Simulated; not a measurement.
# RePdO6Sr2, PBE: a self-consistent calculation at fixed positions

Program: an electronic-structure code (development build), plane waves with its own PAW datasets. The cell is a known structure type with other elements put in, then strained and with its atoms displaced. It was generated, and needn't be a real material.

## Input

Lengths are in Å, energies in eV and positions fractional. Keys for the starting density, mixing and convergence are left out.

```yaml
crystal:
  lattice:
    - [-0.055033, 5.682036, 0.065882]
    - [5.555105, -0.055033, -0.055216]
    - [2.789457, 2.766466, -4.12505]
  atoms:
    - { symbol: Re, position: [0.471603, 0.481859, 0.016257] }
    - { symbol: Pd, position: [0.993012, 0.985435, 0.991299] }
    - { symbol: O, position: [0.213812, 0.273464, 0.997884] }
    - { symbol: O, position: [0.283996, 0.72206, 0.02089] }
    - { symbol: O, position: [0.773345, 0.701244, 0.006777] }
    - { symbol: O, position: [0.684802, 0.212062, 0.034787] }
    - { symbol: O, position: [0.269107, 0.262869, 0.457043] }
    - { symbol: O, position: [0.734228, 0.721684, 0.539316] }
    - { symbol: Sr, position: [0.734556, 0.24162, 0.521539] }
    - { symbol: Sr, position: [0.251248, 0.772652, 0.482698] }
kpoints:
  mp_grid: { grid: [4, 4, 4], shift: [0.5, 0.0, 0.0] }
magnetization:
  spin_polarized: false
scf:
  occupations: { method: gaussian, width: 0.1243 }
  lower_state_search: "off"
hamiltonian:
  pseudopotentials: { kind: paw }
  xc: pbe
basis:
  ecutwfc: 420
```

## Result

- Free energy: -28336.7249 eV per cell, -2833.6725 eV per atom (its zero depends on the PAW datasets)
- Energy extrapolated to zero smearing: -28336.7040 eV per cell
- Valence electrons: 89
- k-points at the start of the run: 32
- Spin: not polarised

Electrons near each atom are the smooth valence density's integral over a sphere (radii in Å: Re 1.40, Pd 1.40, O 0.95, Sr 1.40). The spheres may overlap, only waves up to 11 Å⁻¹ are summed, and the values aren't ionic charges.

| Atom | Electrons |
|---|---|
| Re 1 | 15.11 |
| Pd 2 | 17.57 |
| O 3 | 5.73 |
| O 4 | 5.86 |
| O 5 | 5.72 |
| O 6 | 5.72 |
| O 7 | 5.79 |
| O 8 | 5.68 |
| Sr 9 | 8.00 |
| Sr 10 | 8.04 |

Long-wave Fourier components of the smooth valence density, as its integral over the cell times exp(-iG·r), in electrons:

| h k l | d, Å | Re | Im |
|---|---|---|---|
| 1 0 0 | 4.730 | 0.58 | -1.46 |
| 0 1 1 | 4.650 | 0.14 | 1.66 |
| 1 0 1 | 4.631 | 0.51 | 0.93 |
| 0 1 0 | 4.568 | 1.50 | -0.15 |
| 0 0 1 | 4.129 | 22.5 | -2.21 |
| 1 -1 0 | 4.010 | 21.7 | -1.07 |
| 1 1 1 | 3.933 | 21.0 | 5.38 |
| 1 -1 -1 | 2.920 | 19.0 | 0.87 |
| 1 1 0 | 2.851 | 17.6 | 4.81 |
| 1 1 2 | 2.845 | 18.3 | 1.48 |
| 2 0 1 | 2.840 | 20.4 | 3.37 |
| 1 -1 1 | 2.835 | 18.4 | 2.81 |
| 0 2 1 | 2.777 | 18.8 | 0.41 |
| 1 0 -1 | 2.499 | 6.32 | -2.63 |

This state isn't known to be the ground state.
